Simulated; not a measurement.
# F4Ni2, PBE +U: a self-consistent calculation at fixed positions

Program: an electronic-structure code (development build), plane waves with its own PAW datasets. The cell matches entry 2100984 of the Crystallography Open Database, at 0.970 times its volume per atom.

## Input

Lengths are in Å, energies in eV and positions fractional. Keys for the starting density, mixing and convergence are left out.

```yaml
crystal:
  lattice:
    - [4.60186686, 0.0, 0.0]
    - [0.0, 4.60186686, 0.0]
    - [0.0, 0.0, 3.0518779]
  atoms:
    - { symbol: F, position: [0.30369, 0.30369, 0.0] }
    - { symbol: F, position: [0.19631, 0.80369, 0.5] }
    - { symbol: F, position: [0.69631, 0.69631, 0.0] }
    - { symbol: F, position: [0.80369, 0.19631, 0.5] }
    - { symbol: Ni, position: [0.0, 0.0, 0.0] }
    - { symbol: Ni, position: [0.5, 0.5, 0.5] }
kpoints:
  mp_grid: { grid: [4, 4, 6], shift: [0.5, 0.5, 0.0] }
magnetization:
  spin_polarized: true
scf:
  occupations: { method: gaussian, width: 0.1436 }
hamiltonian:
  pseudopotentials: { kind: paw }
  xc: pbe
  hubbard:
    projectors: all-electron-ortho-atomic
    sites: [{ species: Ni, l: d, u_eff: 1.39 }]
basis:
  ecutwfc: 420
```

## Result

- Free energy: -14911.5286 eV per cell, -2485.2548 eV per atom (its zero depends on the PAW datasets)
- Energy extrapolated to zero smearing: -14911.5286 eV per cell
- Valence electrons: 64
- k-points at the start of the run: 48 (the crystal's symmetry wasn't imposed)
- Spin: collinear
- Total spin moment of the cell: about 0.0 μB

Electrons near each atom are the smooth valence density's integral over a sphere (radii in Å: F 0.96, Ni 1.38). The spheres may overlap, only waves up to 11 Å⁻¹ are summed, and the values aren't ionic charges. The spin moments are the program's own, from other spheres that don't overlap.

| Atom | Electrons | Spin moment, μB |
|---|---|---|
| F 1 | 6.74 | 0.04 |
| F 2 | 6.74 | -0.04 |
| F 3 | 6.74 | 0.04 |
| F 4 | 6.74 | -0.04 |
| Ni 5 | 17.75 | -1.64 |
| Ni 6 | 17.75 | 1.64 |

Long-wave Fourier components of the smooth valence density, as its integral over the cell times exp(-iG·r), in electrons:

| h k l | d, Å | Re | Im |
|---|---|---|---|
| 1 1 0 | 3.254 | 30.2 | 0.00 |
| 1 -1 0 | 3.254 | 30.2 | 0.00 |
| 0 1 1 | 2.543 | 18.2 | 0.00 |
| 0 1 -1 | 2.543 | 18.2 | 0.00 |
| 1 0 1 | 2.543 | 18.2 | 0.00 |
| 1 0 -1 | 2.543 | 18.2 | 0.00 |
| 0 2 0 | 2.301 | 9.06 | 0.00 |
| 2 0 0 | 2.301 | 9.06 | 0.00 |
| 1 1 1 | 2.226 | -15.8 | 0.00 |
| 1 1 -1 | 2.226 | -15.8 | 0.00 |
| 1 -1 1 | 2.226 | 15.8 | 0.00 |
| 1 -1 -1 | 2.226 | 15.8 | 0.00 |
| 1 2 0 | 2.058 | 9.69 | 0.00 |
| 1 -2 0 | 2.058 | -9.69 | 0.00 |

This state isn't known to be the ground state.
